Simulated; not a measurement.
# H4Ca8N4, r2SCAN: a self-consistent calculation at fixed positions

Program: an electronic-structure code (development build), plane waves with its own PAW datasets. The cell matches entry 1541390 of the Crystallography Open Database, at 1.001 times its volume per atom.

## Input

Lengths are in Å, energies in eV and positions fractional. Keys for the starting density, mixing and convergence are left out.

```yaml
crystal:
  lattice:
    - [0.0, 5.066318, 5.066318]
    - [5.066318, 0.0, 5.066318]
    - [5.066318, 5.066318, 0.0]
  atoms:
    - { symbol: H, position: [0.0, 0.0, 0.0] }
    - { symbol: H, position: [0.5, 0.0, 0.0] }
    - { symbol: H, position: [0.0, 0.0, 0.5] }
    - { symbol: H, position: [0.0, 0.5, 0.0] }
    - { symbol: Ca, position: [0.25, 0.25, 0.25] }
    - { symbol: Ca, position: [0.25, 0.75, 0.75] }
    - { symbol: Ca, position: [0.25, 0.25, 0.75] }
    - { symbol: Ca, position: [0.75, 0.25, 0.75] }
    - { symbol: Ca, position: [0.75, 0.25, 0.25] }
    - { symbol: Ca, position: [0.75, 0.75, 0.75] }
    - { symbol: Ca, position: [0.25, 0.75, 0.25] }
    - { symbol: Ca, position: [0.75, 0.75, 0.25] }
    - { symbol: "N", position: [0.5, 0.5, 0.5] }
    - { symbol: "N", position: [0.0, 0.5, 0.5] }
    - { symbol: "N", position: [0.5, 0.5, 0.0] }
    - { symbol: "N", position: [0.5, 0.0, 0.5] }
kpoints:
  mp_grid: { grid: [3, 3, 3], shift: [0.0, 0.0, 0.0] }
magnetization:
  spin_polarized: false
scf:
  occupations: { method: fermi_dirac }
  lower_state_search: "off"
hamiltonian:
  pseudopotentials: { kind: paw }
  xc: r2scan
basis:
  ecutwfc: 500
```

## Result

- Free energy: -16188.6652 eV per cell, -1011.7916 eV per atom (its zero depends on the PAW datasets)
- Energy extrapolated to zero smearing: -16188.6295 eV per cell
- Valence electrons: 104
- k-points at the start of the run: 4
- Spin: not polarised

Electrons near each atom are the smooth valence density's integral over a sphere (radii in Å: H 0.66, Ca 1.40, N 1.02). The spheres may overlap, only waves up to 11 Å⁻¹ are summed, and the values aren't ionic charges.

| Atom | Electrons |
|---|---|
| H 1 | 0.65 |
| H 2 | 0.65 |
| H 3 | 0.65 |
| H 4 | 0.65 |
| Ca 5 | 8.51 |
| Ca 6 | 8.51 |
| Ca 7 | 8.51 |
| Ca 8 | 8.51 |
| Ca 9 | 8.51 |
| Ca 10 | 8.51 |
| Ca 11 | 8.51 |
| Ca 12 | 8.51 |
| N 13 | 4.68 |
| N 14 | 4.68 |
| N 15 | 4.68 |
| N 16 | 4.68 |

Long-wave Fourier components of the smooth valence density, as its integral over the cell times exp(-iG·r), in electrons:

| h k l | d, Å | Re | Im |
|---|---|---|---|
| 0 0 1 | 5.850 | -8.07 | 0.00 |
| 0 1 0 | 5.850 | -8.07 | 0.00 |
| 1 0 0 | 5.850 | -8.07 | 0.00 |
| 1 1 1 | 5.850 | 8.07 | 0.00 |
| 0 1 -1 | 3.582 | -0.10 | 0.00 |
| 1 0 -1 | 3.582 | -0.10 | 0.00 |
| 1 1 2 | 3.582 | 0.10 | 0.00 |
| 1 2 1 | 3.582 | 0.10 | 0.00 |
| 1 -1 0 | 3.582 | -0.10 | 0.00 |
| 2 1 1 | 3.582 | 0.10 | 0.00 |
| 0 1 2 | 3.055 | -5.60 | 0.00 |
| 0 2 1 | 3.055 | -5.60 | 0.00 |
| 1 0 2 | 3.055 | -5.60 | 0.00 |
| 1 1 -1 | 3.055 | 5.60 | 0.00 |

This state isn't known to be the ground state.
